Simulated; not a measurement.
# O4Na2Tl2, r2SCAN: a self-consistent calculation at fixed positions

Program: an electronic-structure code (development build), plane waves with its own PAW datasets. The cell is disordered. It was generated, and needn't be a real material.

## Input

Lengths are in Å, energies in eV and positions fractional. Keys for the starting density, mixing and convergence are left out.

```yaml
crystal:
  lattice:
    - [4.912526, 0.141598, 0.144569]
    - [-0.17968, 5.080469, -0.408061]
    - [0.630785, -0.441892, 4.442149]
  atoms:
    - { symbol: O, position: [0.254353, 0.908326, 0.618735] }
    - { symbol: O, position: [0.802668, 0.172679, 0.409531] }
    - { symbol: O, position: [0.724643, 0.910265, 0.119488] }
    - { symbol: O, position: [0.043711, 0.576563, 0.153999] }
    - { symbol: Na, position: [0.640906, 0.397775, 0.015463] }
    - { symbol: Na, position: [0.230288, 0.991787, 0.138772] }
    - { symbol: Tl, position: [0.817945, 0.795231, 0.597195] }
    - { symbol: Tl, position: [0.200706, 0.381042, 0.677247] }
kpoints:
  mp_grid: { grid: [4, 4, 4], shift: [0.5, 0.0, 0.0] }
magnetization:
  spin_polarized: false
scf:
  occupations: { method: fermi_dirac }
  lower_state_search: "off"
hamiltonian:
  pseudopotentials: { kind: paw }
  xc: r2scan
basis:
  ecutwfc: 500
```

## Result

- Free energy: -28161.7037 eV per cell, -3520.2130 eV per atom (its zero depends on the PAW datasets)
- Energy extrapolated to zero smearing: -28161.6730 eV per cell
- Valence electrons: 68
- k-points at the start of the run: 32
- Spin: not polarised

Electrons near each atom are the smooth valence density's integral over a sphere (radii in Å: O 0.95, Na 1.40, Tl 1.40). The spheres may overlap, only waves up to 11 Å⁻¹ are summed, and the values aren't ionic charges.

| Atom | Electrons |
|---|---|
| O 1 | 5.56 |
| O 2 | 5.49 |
| O 3 | 5.48 |
| O 4 | 5.58 |
| Na 5 | 8.38 |
| Na 6 | 8.58 |
| Tl 7 | 11.34 |
| Tl 8 | 11.28 |

Long-wave Fourier components of the smooth valence density, as the integral over the cell of the density times exp(-iG·r), in electrons:

| h k l | d, Å | Re | Im |
|---|---|---|---|
| 0 1 0 | 5.014 | 3.94 | 2.29 |
| 1 0 0 | 4.847 | 9.18 | 1.25 |
| 0 0 1 | 4.371 | -0.85 | -0.08 |
| 0 1 -1 | 3.640 | -4.58 | 3.52 |
| 1 0 1 | 3.555 | -0.91 | 0.32 |
| 1 1 0 | 3.524 | -4.41 | 3.86 |
| 1 -1 0 | 3.448 | 2.82 | -5.20 |
| 1 -1 1 | 3.100 | -7.85 | -1.67 |
| 0 1 1 | 3.032 | -4.56 | -8.36 |
| 1 0 -1 | 3.006 | -10.9 | 1.65 |
| 1 1 -1 | 2.752 | 7.36 | 1.16 |
| 1 1 1 | 2.734 | 1.39 | -9.57 |
| 0 2 0 | 2.507 | 6.83 | 15.8 |
| 1 -1 -1 | 2.433 | 1.63 | -16.1 |

This state isn't known to be the ground state.
